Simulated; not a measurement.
# Zn2Cr4S8, LDA: a self-consistent calculation at fixed positions

Program: an electronic-structure code (development build), plane waves with its own PAW datasets. The cell is a known structure type with other elements put in, at an estimated volume. It was generated, and needn't be a real material.

## Input

Lengths are in Å, energies in eV and positions fractional. Keys for the starting density, mixing and convergence are left out.

```yaml
crystal:
  lattice:
    - [0.0, 4.963116, 4.963116]
    - [4.963116, 0.0, 4.963116]
    - [4.963116, 4.963116, 0.0]
  atoms:
    - { symbol: Zn, position: [0.0, 0.0, 0.0] }
    - { symbol: Zn, position: [0.25, 0.25, 0.25] }
    - { symbol: Cr, position: [0.625, 0.625, 0.625] }
    - { symbol: Cr, position: [0.125, 0.625, 0.625] }
    - { symbol: Cr, position: [0.625, 0.625, 0.125] }
    - { symbol: Cr, position: [0.625, 0.125, 0.625] }
    - { symbol: S, position: [0.3849, 0.3849, 0.3849] }
    - { symbol: S, position: [0.4047, 0.8651, 0.8651] }
    - { symbol: S, position: [0.3849, 0.3849, 0.8453] }
    - { symbol: S, position: [0.8651, 0.4047, 0.8651] }
    - { symbol: S, position: [0.8453, 0.3849, 0.3849] }
    - { symbol: S, position: [0.8651, 0.8651, 0.8651] }
    - { symbol: S, position: [0.3849, 0.8453, 0.3849] }
    - { symbol: S, position: [0.8651, 0.8651, 0.4047] }
kpoints:
  mp_grid: { grid: [3, 3, 3], shift: [0.0, 0.0, 0.0] }
magnetization:
  spin_polarized: false
scf:
  occupations: { method: fermi_dirac, width: 0.1165 }
  lower_state_search: "off"
hamiltonian:
  pseudopotentials: { kind: paw }
  xc: lda
basis:
  ecutwfc: 420
```

## Result

- Free energy: -26747.7641 eV per cell, -1910.5546 eV per atom (its zero depends on the PAW datasets)
- Energy extrapolated to zero smearing: -26747.2343 eV per cell
- Valence electrons: 128
- k-points at the start of the run: 4
- Spin: not polarised

Electrons near each atom are the smooth valence density's integral over a sphere (radii in Å: Zn 1.40, Cr 1.40, S 1.32). The spheres may overlap, only waves up to 11 Å⁻¹ are summed, and the values aren't ionic charges.

| Atom | Electrons |
|---|---|
| Zn 1 | 11.55 |
| Zn 2 | 11.55 |
| Cr 3 | 13.57 |
| Cr 4 | 13.57 |
| Cr 5 | 13.57 |
| Cr 6 | 13.57 |
| S 7 | 5.42 |
| S 8 | 5.42 |
| S 9 | 5.42 |
| S 10 | 5.42 |
| S 11 | 5.42 |
| S 12 | 5.42 |
| S 13 | 5.42 |
| S 14 | 5.42 |

Long-wave Fourier components of the smooth valence density, as its integral over the cell times exp(-iG·r), in electrons:

| h k l | d, Å | Re | Im |
|---|---|---|---|
| 0 0 1 | 5.731 | -9.26 | 9.26 |
| 0 1 0 | 5.731 | -9.26 | 9.26 |
| 1 0 0 | 5.731 | -9.26 | 9.26 |
| 1 1 1 | 5.731 | -9.26 | -9.26 |
| 1 2 1 | 3.510 | 18.4 | 0.00 |
| 2 1 1 | 3.510 | 18.4 | 0.00 |
| 0 1 -1 | 3.510 | 18.4 | 0.00 |
| 1 0 -1 | 3.510 | 18.4 | 0.00 |
| 1 1 2 | 3.510 | 18.4 | 0.00 |
| 1 -1 0 | 3.510 | 18.4 | 0.00 |
| 1 1 -1 | 2.993 | 21.1 | -21.1 |
| 1 2 0 | 2.993 | 21.1 | 21.1 |
| 1 2 2 | 2.993 | 21.1 | -21.1 |
| 2 1 0 | 2.993 | 21.1 | 21.1 |

This state isn't known to be the ground state.
